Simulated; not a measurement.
# Tl2Au6Rb4, r2SCAN: a self-consistent calculation at fixed positions

Program: an electronic-structure code (development build), plane waves with its own PAW datasets. The cell is strained, with displaced atoms. It was generated, and needn't be a real material.

## Input

Lengths are in Å, energies in eV and positions fractional. Keys for the starting density, mixing and convergence are left out.

```yaml
crystal:
  lattice:
    - [5.8185, -0.005156, -0.00501]
    - [-0.006142, 6.901979, -0.10677]
    - [-0.008007, -0.143246, 9.256123]
  atoms:
    - { symbol: Tl, position: [0.255165, 0.471693, 0.577193] }
    - { symbol: Tl, position: [0.760395, 0.517931, 0.440091] }
    - { symbol: Au, position: [0.29278, 0.24904, 0.786369] }
    - { symbol: Au, position: [0.264546, 0.790369, 0.778066] }
    - { symbol: Au, position: [0.788431, 0.766795, 0.248481] }
    - { symbol: Au, position: [0.774114, 0.238771, 0.222314] }
    - { symbol: Au, position: [0.990127, 0.989385, 0.977297] }
    - { symbol: Au, position: [0.513409, 0.003948, 0.030865] }
    - { symbol: Rb, position: [0.27524, 0.991455, 0.36297] }
    - { symbol: Rb, position: [0.738062, 0.991561, 0.639213] }
    - { symbol: Rb, position: [0.284802, 0.530024, 0.109169] }
    - { symbol: Rb, position: [0.715454, 0.512521, 0.853657] }
kpoints:
  mp_grid: { grid: [3, 3, 2], shift: [0.5, 0.5, 0.0] }
magnetization:
  spin_polarized: false
scf:
  occupations: { method: cold, width: 0.1717 }
  lower_state_search: "off"
hamiltonian:
  pseudopotentials: { kind: paw }
  xc: r2scan
basis:
  ecutwfc: 500
```

## Result

- Free energy: -115012.5232 eV per cell, -9584.3769 eV per atom (its zero depends on the PAW datasets)
- Energy extrapolated to zero smearing: -115012.5268 eV per cell
- Valence electrons: 176
- k-points at the start of the run: 10
- Spin: not polarised

Electrons near each atom are the smooth valence density's integral over a sphere (radii in Å: Tl 1.40, Au 1.40, Rb 1.40). The spheres may overlap, only waves up to 11 Å⁻¹ are summed, and the values aren't ionic charges.

| Atom | Electrons |
|---|---|
| Tl 1 | 11.38 |
| Tl 2 | 11.41 |
| Au 3 | 17.88 |
| Au 4 | 17.82 |
| Au 5 | 17.87 |
| Au 6 | 17.80 |
| Au 7 | 17.77 |
| Au 8 | 17.77 |
| Rb 9 | 7.46 |
| Rb 10 | 7.47 |
| Rb 11 | 7.46 |
| Rb 12 | 7.48 |

Long-wave Fourier components of the smooth valence density, as its integral over the cell times exp(-iG·r), in electrons:

| h k l | d, Å | Re | Im |
|---|---|---|---|
| 0 0 1 | 9.253 | 24.9 | 1.18 |
| 0 1 0 | 6.899 | 19.6 | 2.18 |
| 1 0 0 | 5.819 | -3.72 | 2.47 |
| 0 1 -1 | 5.615 | 32.5 | 0.13 |
| 0 1 1 | 5.451 | 36.0 | -3.18 |
| 1 0 -1 | 4.929 | -52.8 | 4.05 |
| 1 0 1 | 4.922 | 49.1 | -9.18 |
| 0 0 2 | 4.626 | -19.0 | 3.65 |
| 1 -1 0 | 4.452 | 2.85 | -4.26 |
| 1 1 0 | 4.444 | -0.79 | 5.96 |
| 1 -1 1 | 4.041 | -2.21 | 8.31 |
| 1 1 -1 | 4.040 | 10.7 | 1.09 |
| 1 -1 -1 | 3.983 | -0.96 | -4.96 |
| 1 1 1 | 3.973 | 3.96 | 7.35 |

This state isn't known to be the ground state.
